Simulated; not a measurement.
# Se4Sb2, PBE with spin-orbit coupling: a self-consistent calculation at fixed positions

Program: an electronic-structure code (development build), plane waves with its own PAW datasets. The cell is a known structure type with other elements put in, at an estimated volume. It was generated, and needn't be a real material.

## Input

Lengths are in Å, energies in eV and positions fractional. Keys for the starting density, mixing and convergence are left out.

```yaml
crystal:
  lattice:
    - [4.140204, 0.0, 0.0]
    - [0.0, 4.140204, 0.0]
    - [0.0, 0.0, 8.459317]
  atoms:
    - { symbol: Se, position: [0.0, 0.0, 0.0] }
    - { symbol: Se, position: [0.5, 0.5, 0.0] }
    - { symbol: Se, position: [0.5, 0.0, 0.63] }
    - { symbol: Se, position: [0.0, 0.5, 0.37] }
    - { symbol: Sb, position: [0.5, 0.0, 0.27] }
    - { symbol: Sb, position: [0.0, 0.5, 0.73] }
kpoints:
  mp_grid: { grid: [4, 4, 2], shift: [0.0, 0.0, 0.0] }
magnetization:
  noncollinear: true
  spin_orbit: true
scf:
  occupations: { method: fermi_dirac }
hamiltonian:
  pseudopotentials: { kind: paw_fr }
  xc: pbe
basis:
  ecutwfc: 420
```

## Result

- Free energy: -34850.7349 eV per cell, -5808.4558 eV per atom (its zero depends on the PAW datasets)
- Energy extrapolated to zero smearing: -34850.7119 eV per cell
- Valence electrons: 94
- k-points at the start of the run: 12
- Spin: spinor wavefunctions, with every site's spin moment under 0.01 μB

Electrons near each atom are the smooth valence density's integral over a sphere (radii in Å: Se 1.40, Sb 1.40). The spheres may overlap, only waves up to 11 Å⁻¹ are summed, and the values aren't ionic charges.

| Atom | Electrons |
|---|---|
| Se 1 | 14.84 |
| Se 2 | 14.84 |
| Se 3 | 14.86 |
| Se 4 | 14.86 |
| Sb 5 | 12.81 |
| Sb 6 | 12.81 |

Long-wave Fourier components of the smooth valence density, as its integral over the cell times exp(-iG·r), in electrons:

| h k l | d, Å | Re | Im |
|---|---|---|---|
| 0 0 1 | 8.459 | 6.03 | 0.00 |
| 0 0 2 | 4.230 | 2.85 | 0.00 |
| 0 1 1 | 3.719 | 0.00 | -2.38 |
| 0 1 -1 | 3.719 | 0.00 | 2.38 |
| 1 0 1 | 3.719 | 0.00 | 2.38 |
| 1 0 -1 | 3.719 | 0.00 | -2.38 |
| 0 1 2 | 2.959 | 0.00 | -17.2 |
| 0 1 -2 | 2.959 | 0.00 | 17.2 |
| 1 0 2 | 2.959 | 0.00 | 17.2 |
| 1 0 -2 | 2.959 | 0.00 | -17.2 |
| 1 1 0 | 2.928 | -17.2 | 0.00 |
| 1 -1 0 | 2.928 | -17.2 | 0.00 |
| 0 0 3 | 2.820 | 42.8 | 0.00 |
| 1 1 1 | 2.767 | 36.7 | 0.00 |

This state isn't known to be the ground state.
